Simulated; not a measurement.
# P6ZnSnF, PBE: a self-consistent calculation at fixed positions

Program: an electronic-structure code (development build), plane waves with its own PAW datasets. The cell is a crystal's, with a point defect. It was generated, and needn't be a real material.

## Input

Lengths are in Å, energies in eV and positions fractional. Keys for the starting density, mixing and convergence are left out.

```yaml
crystal:
  lattice:
    - [6.096027, 0.006784, 0.004072]
    - [-3.042138, 5.274721, -0.00397]
    - [-3.042433, 1.753992, 5.416313]
  atoms:
    - { symbol: P, position: [0.364362, 0.016368, 0.189305] }
    - { symbol: P, position: [0.017657, 0.160989, 0.258166] }
    - { symbol: P, position: [0.793416, 0.55718, 0.283681] }
    - { symbol: P, position: [0.603008, 0.992219, 0.772759] }
    - { symbol: P, position: [0.981931, 0.799429, 0.784999] }
    - { symbol: P, position: [0.139791, 0.378077, 0.729434] }
    - { symbol: Zn, position: [0.498107, 0.471575, 0.502174] }
    - { symbol: Sn, position: [0.966747, 0.017674, 0.034307] }
    - { symbol: F, position: [0.696379, 0.370266, 0.910843] }
kpoints:
  mp_grid: { grid: [4, 4, 4], shift: [0.0, 0.5, 0.0] }
magnetization:
  spin_polarized: false
scf:
  occupations: { method: fermi_dirac }
  lower_state_search: "off"
hamiltonian:
  pseudopotentials: { kind: paw }
  xc: pbe
basis:
  ecutwfc: 420
```

## Result

- Free energy: -14667.5083 eV per cell, -1629.7231 eV per atom (its zero depends on the PAW datasets)
- Energy extrapolated to zero smearing: -14667.4144 eV per cell
- Valence electrons: 63
- k-points at the start of the run: 32
- Spin: not polarised

Electrons near each atom are the smooth valence density's integral over a sphere (radii in Å: P 1.39, Zn 1.40, Sn 1.40, F 0.96). The spheres may overlap, only waves up to 11 Å⁻¹ are summed, and the values aren't ionic charges.

| Atom | Electrons |
|---|---|
| P 1 | 4.38 |
| P 2 | 5.20 |
| P 3 | 4.19 |
| P 4 | 4.59 |
| P 5 | 3.96 |
| P 6 | 4.23 |
| Zn 7 | 10.98 |
| Sn 8 | 14.00 |
| F 9 | 6.62 |

Long-wave Fourier components of the smooth valence density, as its integral over the cell times exp(-iG·r), in electrons:

| h k l | d, Å | Re | Im |
|---|---|---|---|
| 0 0 1 | 5.419 | 7.42 | 1.24 |
| 1 0 0 | 5.027 | 3.37 | 8.37 |
| 0 1 0 | 5.021 | 0.57 | -8.80 |
| 1 -1 -1 | 5.014 | -1.31 | 4.37 |
| 1 0 -1 | 4.429 | 19.2 | 9.39 |
| 1 -1 0 | 4.427 | 16.5 | -4.67 |
| 0 1 1 | 4.425 | 18.3 | -7.04 |
| 1 0 1 | 3.223 | 12.5 | 3.05 |
| 0 1 -1 | 3.221 | 15.0 | 1.49 |
| 1 -1 -2 | 3.217 | 8.85 | 3.76 |
| 1 1 0 | 3.050 | 17.1 | -1.18 |
| 2 -1 -1 | 3.048 | 13.4 | 0.76 |
| 1 -2 -1 | 3.045 | 16.5 | 1.43 |
| 1 -1 1 | 2.770 | -2.77 | -4.19 |

This state isn't known to be the ground state.
